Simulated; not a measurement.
# Zn2Co4O8, PBE +U: a self-consistent calculation at fixed positions

Program: an electronic-structure code (development build), plane waves with its own PAW datasets. The cell is a known structure type with other elements put in, at an estimated volume. It was generated, and needn't be a real material.

## Input

Lengths are in Å, energies in eV and positions fractional. Keys for the starting density, mixing and convergence are left out.

```yaml
crystal:
  lattice:
    - [0.0, 4.18895187, 4.18895187]
    - [4.18895187, 0.0, 4.18895187]
    - [4.18895187, 4.18895187, 0.0]
  atoms:
    - { symbol: Zn, position: [0.125, 0.125, 0.125] }
    - { symbol: Zn, position: [0.875, 0.875, 0.875] }
    - { symbol: Co, position: [0.5, 0.5, 0.5] }
    - { symbol: Co, position: [0.0, 0.5, 0.5] }
    - { symbol: Co, position: [0.5, 0.5, 0.0] }
    - { symbol: Co, position: [0.5, 0.0, 0.5] }
    - { symbol: O, position: [0.2648, 0.2648, 0.2648] }
    - { symbol: O, position: [0.2944, 0.7352, 0.7352] }
    - { symbol: O, position: [0.2648, 0.2648, 0.7056] }
    - { symbol: O, position: [0.7352, 0.2944, 0.7352] }
    - { symbol: O, position: [0.7056, 0.2648, 0.2648] }
    - { symbol: O, position: [0.7352, 0.7352, 0.7352] }
    - { symbol: O, position: [0.2648, 0.7056, 0.2648] }
    - { symbol: O, position: [0.7352, 0.7352, 0.2944] }
kpoints:
  mp_grid: { grid: [4, 4, 4], shift: [0.0, 0.0, 0.0] }
magnetization:
  spin_polarized: true
scf:
  occupations: { method: gaussian, width: 0.2184 }
hamiltonian:
  pseudopotentials: { kind: paw }
  xc: pbe
  hubbard:
    projectors: all-electron-ortho-atomic
    sites: [{ species: Co, l: d, u_eff: 1.18 }]
basis:
  ecutwfc: 420
```

## Result

- Free energy: -31676.2696 eV per cell, -2262.5907 eV per atom (its zero depends on the PAW datasets)
- Energy extrapolated to zero smearing: -31676.2696 eV per cell
- Valence electrons: 140
- k-points at the start of the run: 8
- Spin: collinear, with every site's spin moment under 0.01 μB

Electrons near each atom are the smooth valence density's integral over a sphere (radii in Å: Zn 1.40, Co 1.39, O 0.95). The spheres may overlap, only waves up to 11 Å⁻¹ are summed, and the values aren't ionic charges.

| Atom | Electrons |
|---|---|
| Zn 1 | 11.36 |
| Zn 2 | 11.36 |
| Co 3 | 17.26 |
| Co 4 | 17.26 |
| Co 5 | 17.26 |
| Co 6 | 17.26 |
| O 7 | 5.65 |
| O 8 | 5.65 |
| O 9 | 5.65 |
| O 10 | 5.65 |
| O 11 | 5.65 |
| O 12 | 5.65 |
| O 13 | 5.65 |
| O 14 | 5.65 |

Long-wave Fourier components of the smooth valence density, as its integral over the cell times exp(-iG·r), in electrons:

| h k l | d, Å | Re | Im |
|---|---|---|---|
| 0 0 1 | 4.837 | -21.2 | 0.00 |
| 0 1 0 | 4.837 | -21.2 | 0.00 |
| 1 0 0 | 4.837 | -21.2 | 0.00 |
| 1 1 1 | 4.837 | 21.2 | 0.00 |
| 1 2 1 | 2.962 | -17.8 | 0.00 |
| 2 1 1 | 2.962 | -17.8 | 0.00 |
| 0 1 -1 | 2.962 | 17.8 | 0.00 |
| 1 0 -1 | 2.962 | 17.8 | 0.00 |
| 1 1 2 | 2.962 | -17.8 | 0.00 |
| 1 -1 0 | 2.962 | 17.8 | 0.00 |
| 0 1 2 | 2.526 | -32.0 | 0.00 |
| 0 2 1 | 2.526 | -32.0 | 0.00 |
| 1 0 2 | 2.526 | -32.0 | 0.00 |
| 1 1 -1 | 2.526 | 32.0 | 0.00 |

This state isn't known to be the ground state.
